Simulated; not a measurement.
# Ru3S2Sn2, PBEsol: a self-consistent calculation at fixed positions

Program: an electronic-structure code (development build), plane waves with its own PAW datasets. The cell is a known structure type with other elements put in, at an estimated volume. It was generated, and needn't be a real material.

## Input

Lengths are in Å, energies in eV and positions fractional. Keys for the starting density, mixing and convergence are left out.

```yaml
crystal:
  lattice:
    - [2.772737, 4.802517, 0.0]
    - [-2.772737, 4.802517, 0.0]
    - [0.0, -3.201674, 4.529414]
  atoms:
    - { symbol: Ru, position: [0.0, 0.0, 0.5] }
    - { symbol: Ru, position: [0.5, 0.0, 0.5] }
    - { symbol: Ru, position: [0.0, 0.5, 0.5] }
    - { symbol: S, position: [0.283, 0.283, 0.849] }
    - { symbol: S, position: [0.717, 0.717, 0.151] }
    - { symbol: Sn, position: [0.5, 0.5, 0.5] }
    - { symbol: Sn, position: [0.0, 0.0, 0.0] }
kpoints:
  mp_grid: { grid: [4, 4, 4], shift: [0.0, 0.0, 0.0] }
magnetization:
  spin_polarized: false
scf:
  occupations: { method: fermi_dirac, width: 0.109 }
  lower_state_search: "off"
hamiltonian:
  pseudopotentials: { kind: paw }
  xc: pbesol
basis:
  ecutwfc: 420
```

## Result

- Free energy: -31120.8645 eV per cell, -4445.8378 eV per atom (its zero depends on the PAW datasets)
- Energy extrapolated to zero smearing: -31120.7381 eV per cell
- Valence electrons: 88
- k-points at the start of the run: 13
- Spin: not polarised

Electrons near each atom are the smooth valence density's integral over a sphere (radii in Å: Ru 1.40, S 1.32, Sn 1.40). The spheres may overlap, only waves up to 11 Å⁻¹ are summed, and the values aren't ionic charges.

| Atom | Electrons |
|---|---|
| Ru 1 | 15.55 |
| Ru 2 | 15.55 |
| Ru 3 | 15.55 |
| S 4 | 5.73 |
| S 5 | 5.73 |
| Sn 6 | 12.31 |
| Sn 7 | 12.28 |

Long-wave Fourier components of the smooth valence density, as its integral over the cell times exp(-iG·r), in electrons:

| h k l | d, Å | Re | Im |
|---|---|---|---|
| 0 0 1 | 4.529 | -33.2 | 0.00 |
| 0 1 0 | 4.528 | 11.0 | 0.00 |
| 1 0 0 | 4.528 | 11.0 | 0.00 |
| 1 1 -1 | 4.528 | 11.0 | 0.00 |
| 0 1 -1 | 3.922 | 1.29 | 0.00 |
| 1 0 -1 | 3.922 | 1.29 | 0.00 |
| 1 1 0 | 3.922 | 1.29 | 0.00 |
| 0 1 1 | 2.773 | 9.14 | 0.00 |
| 1 0 1 | 2.773 | 9.14 | 0.00 |
| 1 1 -2 | 2.773 | 9.14 | 0.00 |
| 1 2 -1 | 2.773 | 10.5 | 0.00 |
| 1 -1 0 | 2.773 | 10.5 | 0.00 |
| 2 1 -1 | 2.773 | 10.5 | 0.00 |
| 0 1 -2 | 2.365 | 4.61 | 0.00 |

This state isn't known to be the ground state.
